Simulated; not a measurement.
# BaSb2B6, LDA: a self-consistent calculation at fixed positions

Program: an electronic-structure code (development build), plane waves with its own PAW datasets. The cell is a known structure type with other elements put in, at an estimated volume. It was generated, and needn't be a real material.

## Input

Lengths are in Å, energies in eV and positions fractional. Keys for the starting density, mixing and convergence are left out.

```yaml
crystal:
  lattice:
    - [2.635911, 4.56553, 0.0]
    - [-2.635911, 4.56553, 0.0]
    - [0.0, 0.0, 5.725686]
  atoms:
    - { symbol: Ba, position: [0.0, 0.0, 0.0] }
    - { symbol: Sb, position: [0.33333, 0.33334, 0.5] }
    - { symbol: Sb, position: [0.66667, 0.66666, 0.5] }
    - { symbol: B, position: [0.3875, 0.6125, 0.3159] }
    - { symbol: B, position: [0.0, 0.3875, 0.3159] }
    - { symbol: B, position: [0.6125, 0.0, 0.3159] }
    - { symbol: B, position: [0.0, 0.6125, 0.6841] }
    - { symbol: B, position: [0.6125, 0.3875, 0.6841] }
    - { symbol: B, position: [0.3875, 0.0, 0.6841] }
kpoints:
  mp_grid: { grid: [4, 4, 3], shift: [0.0, 0.0, 0.5] }
magnetization:
  spin_polarized: false
scf:
  occupations: { method: fermi_dirac }
  lower_state_search: "off"
hamiltonian:
  pseudopotentials: { kind: paw }
  xc: lda
basis:
  ecutwfc: 420
```

## Result

- Free energy: -19319.8779 eV per cell, -2146.6531 eV per atom (its zero depends on the PAW datasets)
- Energy extrapolated to zero smearing: -19319.7880 eV per cell
- Valence electrons: 58
- k-points at the start of the run: 9
- Spin: not polarised

Electrons near each atom are the smooth valence density's integral over a sphere (radii in Å: Ba 1.40, Sb 1.40, B 1.15). The spheres may overlap, only waves up to 11 Å⁻¹ are summed, and the values aren't ionic charges.

| Atom | Electrons |
|---|---|
| Ba 1 | 7.51 |
| Sb 2 | 14.89 |
| Sb 3 | 14.89 |
| B 4 | 3.05 |
| B 5 | 3.05 |
| B 6 | 3.05 |
| B 7 | 3.05 |
| B 8 | 3.05 |
| B 9 | 3.05 |

Long-wave Fourier components of the smooth valence density, as its integral over the cell times exp(-iG·r), in electrons:

| h k l | d, Å | Re | Im |
|---|---|---|---|
| 0 0 1 | 5.726 | -23.8 | 0.00 |
| 0 1 0 | 4.566 | -7.68 | 0.00 |
| 1 0 0 | 4.566 | -7.68 | 0.00 |
| 1 1 0 | 4.566 | -7.68 | 0.00 |
| 0 1 1 | 3.570 | 15.3 | 0.00 |
| 0 1 -1 | 3.570 | 15.3 | 0.00 |
| 1 0 1 | 3.570 | 15.3 | 0.00 |
| 1 0 -1 | 3.570 | 15.3 | 0.00 |
| 1 1 1 | 3.570 | 15.3 | 0.00 |
| 1 1 -1 | 3.570 | 15.3 | 0.00 |
| 0 0 2 | 2.863 | 15.0 | 0.00 |
| 1 2 0 | 2.636 | 15.6 | 0.00 |
| 1 -1 0 | 2.636 | 15.6 | 0.00 |
| 2 1 0 | 2.636 | 15.6 | 0.00 |

This state isn't known to be the ground state.
